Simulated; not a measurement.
# As6Mn6Yb3, r2SCAN: a self-consistent calculation at fixed positions

Program: an electronic-structure code (development build), plane waves with its own PAW datasets. The cell is a slab in vacuum. It was generated, and needn't be a real material.

## Input

Lengths are in Å, energies in eV and positions fractional. Keys for the starting density, mixing and convergence are left out.

```yaml
crystal:
  lattice:
    - [4.260459, 0.0, 0.0]
    - [-0.135543, -7.127696, 0.0]
    - [0.0, 0.0, 26.89360751]
  atoms:
    - { symbol: As, position: [0.595897, 0.259987, 0.37622943] }
    - { symbol: As, position: [0.020426, 0.205326, 0.51763638] }
    - { symbol: As, position: [0.533807, 0.237157, 0.65197145] }
    - { symbol: As, position: [0.012274, 0.685234, 0.42686696] }
    - { symbol: As, position: [0.573784, 0.721366, 0.56022029] }
    - { symbol: As, position: [0.096548, 0.726781, 0.68393976] }
    - { symbol: Mn, position: [0.516168, 0.585344, 0.36133075] }
    - { symbol: Mn, position: [0.087939, 0.645539, 0.51120865] }
    - { symbol: Mn, position: [0.586454, 0.617627, 0.64088667] }
    - { symbol: Mn, position: [0.034855, 0.38704, 0.41076589] }
    - { symbol: Mn, position: [0.537749, 0.346449, 0.55376546] }
    - { symbol: Mn, position: [0.05153, 0.381833, 0.68063531] }
    - { symbol: Yb, position: [0.025882, 0.956535, 0.31606024] }
    - { symbol: Yb, position: [0.557377, 0.972188, 0.45065777] }
    - { symbol: Yb, position: [0.096567, 0.991407, 0.59861014] }
kpoints:
  mp_grid: { grid: [4, 3, 1], shift: [0.0, 0.0, 0.0] }
magnetization:
  spin_polarized: false
scf:
  occupations: { method: fermi_dirac }
  lower_state_search: standard
hamiltonian:
  pseudopotentials: { kind: paw }
  xc: r2scan
efield:
  axis: 3
  dipole_correction: true
  amplitude: -0.053
basis:
  ecutwfc: 500
```

## Result

- Free energy: -94019.5817 eV per cell, -6267.9721 eV per atom (its zero depends on the PAW datasets)
- Energy extrapolated to zero smearing: -94019.0145 eV per cell
- Valence electrons: 252
- k-points at the start of the run: 7
- Spin: not polarised

Electrons near each atom are the smooth valence density's integral over a sphere (radii in Å: As 1.40, Mn 1.40, Yb 1.40). The spheres may overlap, only waves up to 11 Å⁻¹ are summed, and the values aren't ionic charges.

| Atom | Electrons |
|---|---|
| As 1 | 14.27 |
| As 2 | 14.09 |
| As 3 | 14.11 |
| As 4 | 14.39 |
| As 5 | 14.26 |
| As 6 | 14.02 |
| Mn 7 | 14.06 |
| Mn 8 | 14.28 |
| Mn 9 | 14.37 |
| Mn 10 | 14.57 |
| Mn 11 | 14.13 |
| Mn 12 | 14.20 |
| Yb 13 | 21.87 |
| Yb 14 | 21.93 |
| Yb 15 | 22.01 |

Long-wave Fourier components of the smooth valence density, as its integral over the cell times exp(-iG·r), in electrons:

| h k l | d, Å | Re | Im |
|---|---|---|---|
| 0 0 1 | 26.894 | -186 | 12.4 |
| 0 0 2 | 13.447 | 47.8 | -12.0 |
| 0 0 3 | 8.964 | 48.0 | 0.00 |
| 0 1 0 | 7.128 | -0.72 | 7.76 |
| 0 1 1 | 6.890 | 2.46 | -21.6 |
| 0 1 -1 | 6.890 | -1.25 | 12.4 |
| 0 0 4 | 6.723 | -48.7 | 9.53 |
| 0 1 2 | 6.298 | 1.01 | 6.28 |
| 0 1 -2 | 6.298 | 2.35 | -5.93 |
| 0 1 3 | 5.579 | -9.40 | 19.0 |
| 0 1 -3 | 5.579 | -5.30 | -23.1 |
| 0 0 5 | 5.379 | 0.48 | -5.21 |
| 0 1 4 | 4.891 | 12.0 | -17.9 |
| 0 1 -4 | 4.891 | 10.0 | 33.9 |

This state isn't known to be the ground state.
